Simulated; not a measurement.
# C4Li3, r2SCAN: a self-consistent calculation at fixed positions

Program: an electronic-structure code (development build), plane waves with its own PAW datasets. The cell is a crystal's, with a point defect. It was generated, and needn't be a real material.

## Input

Lengths are in Å, energies in eV and positions fractional. Keys for the starting density, mixing and convergence are left out.

```yaml
crystal:
  lattice:
    - [1.74819, 2.48481, 2.727857]
    - [3.498945, -4.815775, -0.138493]
    - [1.878191, 2.427296, -2.764089]
  atoms:
    - { symbol: C, position: [0.575034, 0.443644, 0.564523] }
    - { symbol: C, position: [0.082339, 0.929571, 0.037815] }
    - { symbol: C, position: [0.940984, 0.077775, 0.973133] }
    - { symbol: C, position: [0.453583, 0.580755, 0.434781] }
    - { symbol: Li, position: [0.939761, 0.227267, 0.494718] }
    - { symbol: Li, position: [0.471108, 0.738664, 0.985703] }
    - { symbol: Li, position: [0.548332, 0.261404, 0.002894] }
kpoints:
  mp_grid: { grid: [5, 3, 5], shift: [0.5, 0.5, 0.5] }
magnetization:
  spin_polarized: false
scf:
  occupations: { method: gaussian, width: 0.014 }
  lower_state_search: "off"
hamiltonian:
  pseudopotentials: { kind: paw }
  xc: r2scan
total_charge: 2
basis:
  ecutwfc: 500
```

## Result

- Free energy: -1616.2742 eV per cell, -230.8963 eV per atom (its zero depends on the PAW datasets)
- Energy extrapolated to zero smearing: -1616.2735 eV per cell
- Valence electrons: 23
- k-points at the start of the run: 38
- Spin: not polarised

Electrons near each atom are the smooth valence density's integral over a sphere (radii in Å: C 1.06, Li 1.40). The spheres may overlap, only waves up to 11 Å⁻¹ are summed, and the values aren't ionic charges.

| Atom | Electrons |
|---|---|
| C 1 | 3.87 |
| C 2 | 3.84 |
| C 3 | 3.97 |
| C 4 | 3.78 |
| Li 5 | 2.67 |
| Li 6 | 2.72 |
| Li 7 | 2.73 |

Long-wave Fourier components of the smooth valence density, as its integral over the cell times exp(-iG·r), in electrons:

| h k l | d, Å | Re | Im |
|---|---|---|---|
| 0 1 0 | 5.670 | -0.04 | -2.07 |
| 0 0 1 | 4.046 | 2.48 | -0.12 |
| 1 0 0 | 3.940 | -2.19 | 1.14 |
| 1 -1 0 | 3.679 | 5.82 | 1.75 |
| 0 1 -1 | 3.600 | 7.37 | 1.69 |
| 0 1 1 | 3.054 | 8.04 | 1.19 |
| 1 -1 1 | 2.981 | 0.14 | -1.69 |
| 1 1 0 | 2.921 | 10.7 | -2.78 |
| 1 0 1 | 2.910 | 1.31 | -1.28 |
| 0 2 0 | 2.835 | -0.06 | -1.04 |
| 1 0 -1 | 2.743 | 2.68 | -0.77 |
| 1 -2 0 | 2.621 | 1.29 | -0.37 |
| 0 2 -1 | 2.536 | -1.23 | 0.57 |
| 1 -1 -1 | 2.521 | -0.56 | -1.45 |

This state isn't known to be the ground state.
